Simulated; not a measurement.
# Bi2Fe2O6, PBE: a self-consistent calculation at fixed positions

Program: an electronic-structure code (development build), plane waves with its own PAW datasets. The cell is a slab in vacuum. It was generated, and needn't be a real material.

## Input

Lengths are in Å, energies in eV and positions fractional. Keys for the starting density, mixing and convergence are left out.

```yaml
crystal:
  lattice:
    - [5.883887, 0.0, 0.0]
    - [-2.848259, 5.01361, 0.0]
    - [0.0, 0.0, 14.93925]
  atoms:
    - { symbol: Bi, position: [0.854573, 0.11938, 0.121284] }
    - { symbol: Bi, position: [0.23984, 0.817107, 0.281692] }
    - { symbol: Fe, position: [0.505124, 0.406548, 0.187193] }
    - { symbol: Fe, position: [0.129941, 0.754665, 0.033203] }
    - { symbol: O, position: [0.571538, 0.725633, 0.292639] }
    - { symbol: O, position: [0.60827, 0.228052, 0.250556] }
    - { symbol: O, position: [0.760059, 0.612821, 0.107417] }
    - { symbol: O, position: [0.21533, 0.571037, 0.123425] }
    - { symbol: O, position: [0.245366, 0.095994, 0.086855] }
    - { symbol: O, position: [0.103537, 0.178696, 0.26951] }
kpoints:
  mp_grid: { grid: [4, 4, 1], shift: [0.5, 0.5, 0.0] }
magnetization:
  spin_polarized: false
scf:
  occupations: { method: fermi_dirac }
  lower_state_search: "off"
hamiltonian:
  pseudopotentials: { kind: paw }
  xc: pbe
basis:
  ecutwfc: 420
```

## Result

- Free energy: -37145.8759 eV per cell, -3714.5876 eV per atom (its zero depends on the PAW datasets)
- Energy extrapolated to zero smearing: -37145.6313 eV per cell
- Valence electrons: 98
- k-points at the start of the run: 8
- Spin: not polarised

Electrons near each atom are the smooth valence density's integral over a sphere (radii in Å: Bi 1.40, Fe 1.40, O 0.95). The spheres may overlap, only waves up to 11 Å⁻¹ are summed, and the values aren't ionic charges.

| Atom | Electrons |
|---|---|
| Bi 1 | 12.44 |
| Bi 2 | 12.48 |
| Fe 3 | 16.19 |
| Fe 4 | 15.52 |
| O 5 | 5.39 |
| O 6 | 5.60 |
| O 7 | 5.51 |
| O 8 | 5.49 |
| O 9 | 5.50 |
| O 10 | 5.36 |

Long-wave Fourier components of the smooth valence density, as its integral over the cell times exp(-iG·r), in electrons:

| h k l | d, Å | Re | Im |
|---|---|---|---|
| 0 0 1 | 14.939 | 40.6 | -70.6 |
| 0 0 2 | 7.470 | -20.7 | -36.8 |
| 1 0 0 | 5.116 | 0.14 | -14.8 |
| 1 -1 0 | 5.033 | -2.19 | -12.9 |
| 0 1 0 | 5.014 | -0.54 | 6.58 |
| 0 0 3 | 4.980 | -3.03 | -2.17 |
| 1 0 1 | 4.840 | 3.50 | 3.16 |
| 1 0 -1 | 4.840 | 17.7 | -14.3 |
| 1 -1 1 | 4.770 | -8.08 | -12.4 |
| 1 -1 -1 | 4.770 | 3.02 | -5.92 |
| 0 1 1 | 4.753 | -4.23 | 5.78 |
| 0 1 -1 | 4.753 | 0.26 | 2.26 |
| 1 0 2 | 4.221 | 24.5 | -6.20 |
| 1 0 -2 | 4.221 | 17.8 | 0.73 |

This state isn't known to be the ground state.
